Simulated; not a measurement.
# SbDyCu2, PBEsol +U: a self-consistent calculation at fixed positions

Program: an electronic-structure code (development build), plane waves with its own PAW datasets. The cell is a known structure type with other elements put in, then strained and with its atoms displaced. It was generated, and needn't be a real material.

## Input

Lengths are in Å, energies in eV and positions fractional. Keys for the starting density, mixing and convergence are left out.

```yaml
crystal:
  lattice:
    - [-0.035668, 3.336076, 3.401386]
    - [3.303042, -0.00178, 3.367498]
    - [3.362697, 3.361842, -0.061435]
  atoms:
    - { symbol: Sb, position: [0.512481, 0.474196, 0.54134] }
    - { symbol: Dy, position: [0.002986, 0.987126, 0.040085] }
    - { symbol: Cu, position: [0.26041, 0.228662, 0.259304] }
    - { symbol: Cu, position: [0.784443, 0.763864, 0.72477] }
kpoints:
  mp_grid: { grid: [5, 5, 5], shift: [0.0, 0.5, 0.0] }
magnetization:
  spin_polarized: false
scf:
  occupations: { method: gaussian, width: 0.0561 }
hamiltonian:
  pseudopotentials: { kind: paw }
  xc: pbesol
  hubbard:
    projectors: all-electron-ortho-atomic
    sites:
      - { species: Cu, l: d, u_eff: 2.97 }
      - { species: Dy, l: f, u_eff: 6.94 }
basis:
  ecutwfc: 420
```

## Result

- Free energy: -30076.8805 eV per cell, -7519.2201 eV per atom (its zero depends on the PAW datasets)
- Energy extrapolated to zero smearing: -30076.8798 eV per cell
- Valence electrons: 73
- k-points at the start of the run: 63
- Spin: not polarised

Electrons near each atom are the smooth valence density's integral over a sphere (radii in Å: Sb 1.40, Dy 1.40, Cu 1.40). The spheres may overlap, only waves up to 11 Å⁻¹ are summed, and the values aren't ionic charges.

| Atom | Electrons |
|---|---|
| Sb 1 | 13.09 |
| Dy 2 | 18.09 |
| Cu 3 | 18.48 |
| Cu 4 | 18.51 |

Eigenvalues of the Hubbard occupation matrices (for one spin):

- Dy 2 4f: 0.00 0.00 0.99 0.99 0.99 0.99 0.99
- Cu 3 3d: 0.98 0.98 0.98 0.99 0.99
- Cu 4 3d: 0.98 0.98 0.98 0.99 0.99

Long-wave Fourier components of the smooth valence density, as its integral over the cell times exp(-iG·r), in electrons:

| h k l | d, Å | Re | Im |
|---|---|---|---|
| 0 0 1 | 3.949 | 0.64 | -1.16 |
| 1 0 0 | 3.909 | 6.68 | 0.22 |
| 0 1 0 | 3.857 | 7.84 | -0.44 |
| 1 1 1 | 3.855 | 1.63 | -0.77 |
| 1 1 0 | 3.414 | -6.45 | 5.24 |
| 1 0 1 | 3.350 | -8.12 | -4.10 |
| 0 1 1 | 3.350 | -7.38 | -5.54 |
| 1 0 -1 | 2.425 | 42.8 | -1.09 |
| 0 1 -1 | 2.401 | 41.9 | 5.72 |
| 2 1 1 | 2.381 | 42.1 | -9.24 |
| 1 1 2 | 2.377 | 41.6 | -7.89 |
| 1 -1 0 | 2.360 | 42.5 | -6.90 |
| 1 2 1 | 2.358 | 42.6 | -2.34 |
| 1 1 -1 | 2.074 | 9.71 | -0.35 |

This state isn't known to be the ground state.
